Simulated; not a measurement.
# Nb2Nd2O8, r2SCAN: a self-consistent calculation at fixed positions

Program: an electronic-structure code (development build), plane waves with its own PAW datasets. The cell is disordered. It was generated, and needn't be a real material.

## Input

Lengths are in Å, energies in eV and positions fractional. Keys for the starting density, mixing and convergence are left out.

```yaml
crystal:
  lattice:
    - [5.544089, -0.573969, -0.578364]
    - [0.067381, 5.867767, -0.39809]
    - [-1.798533, 0.60046, 5.090111]
  atoms:
    - { symbol: Nb, position: [0.066886, 0.128743, 0.067339] }
    - { symbol: Nb, position: [0.986599, 0.610093, 0.870457] }
    - { symbol: Nd, position: [0.608427, 0.374148, 0.115576] }
    - { symbol: Nd, position: [0.416061, 0.751789, 0.461087] }
    - { symbol: O, position: [0.451349, 0.213882, 0.630042] }
    - { symbol: O, position: [0.755839, 0.100245, 0.530093] }
    - { symbol: O, position: [0.763327, 0.953681, 0.213286] }
    - { symbol: O, position: [0.047993, 0.972726, 0.635942] }
    - { symbol: O, position: [0.405744, 0.752355, 0.926071] }
    - { symbol: O, position: [0.61708, 0.016442, 0.871627] }
    - { symbol: O, position: [0.082201, 0.36865, 0.514202] }
    - { symbol: O, position: [0.950421, 0.670474, 0.431594] }
kpoints:
  mp_grid: { grid: [4, 3, 4], shift: [0.0, 0.0, 0.0] }
magnetization:
  spin_polarized: false
scf:
  occupations: { method: fermi_dirac, width: 0.0565 }
  lower_state_search: standard
hamiltonian:
  pseudopotentials: { kind: paw }
  xc: r2scan
basis:
  ecutwfc: 500
```

## Result

- Free energy: -28342.2492 eV per cell, -2361.8541 eV per atom (its zero depends on the PAW datasets)
- Energy extrapolated to zero smearing: -28342.1086 eV per cell
- Valence electrons: 102
- k-points at the start of the run: 26
- Spin: not polarised

Electrons near each atom are the smooth valence density's integral over a sphere (radii in Å: Nb 1.40, Nd 1.40, O 0.95). The spheres may overlap, only waves up to 11 Å⁻¹ are summed, and the values aren't ionic charges.

| Atom | Electrons |
|---|---|
| Nb 1 | 11.01 |
| Nb 2 | 11.05 |
| Nd 3 | 11.51 |
| Nd 4 | 11.46 |
| O 5 | 5.44 |
| O 6 | 5.45 |
| O 7 | 5.48 |
| O 8 | 5.42 |
| O 9 | 5.54 |
| O 10 | 5.53 |
| O 11 | 5.39 |
| O 12 | 5.47 |

Long-wave Fourier components of the smooth valence density, as its integral over the cell times exp(-iG·r), in electrons:

| h k l | d, Å | Re | Im |
|---|---|---|---|
| 0 1 0 | 5.861 | 7.09 | 1.89 |
| 1 0 0 | 5.031 | 4.21 | 5.05 |
| 0 0 1 | 4.889 | 0.59 | 2.27 |
| 1 0 -1 | 4.660 | -5.73 | 1.80 |
| 1 -1 0 | 3.962 | -7.08 | 4.83 |
| 1 -1 -1 | 3.786 | -0.10 | 2.42 |
| 0 1 1 | 3.768 | -4.65 | -2.80 |
| 0 1 -1 | 3.741 | 1.48 | -6.18 |
| 1 1 0 | 3.688 | 3.83 | 4.30 |
| 1 1 -1 | 3.522 | 8.77 | 4.29 |
| 0 2 0 | 2.930 | -3.49 | -8.41 |
| 1 0 1 | 2.928 | 4.24 | 4.36 |
| 2 0 -1 | 2.781 | 3.11 | -20.1 |
| 1 0 -2 | 2.709 | 0.89 | -6.44 |

This state isn't known to be the ground state.
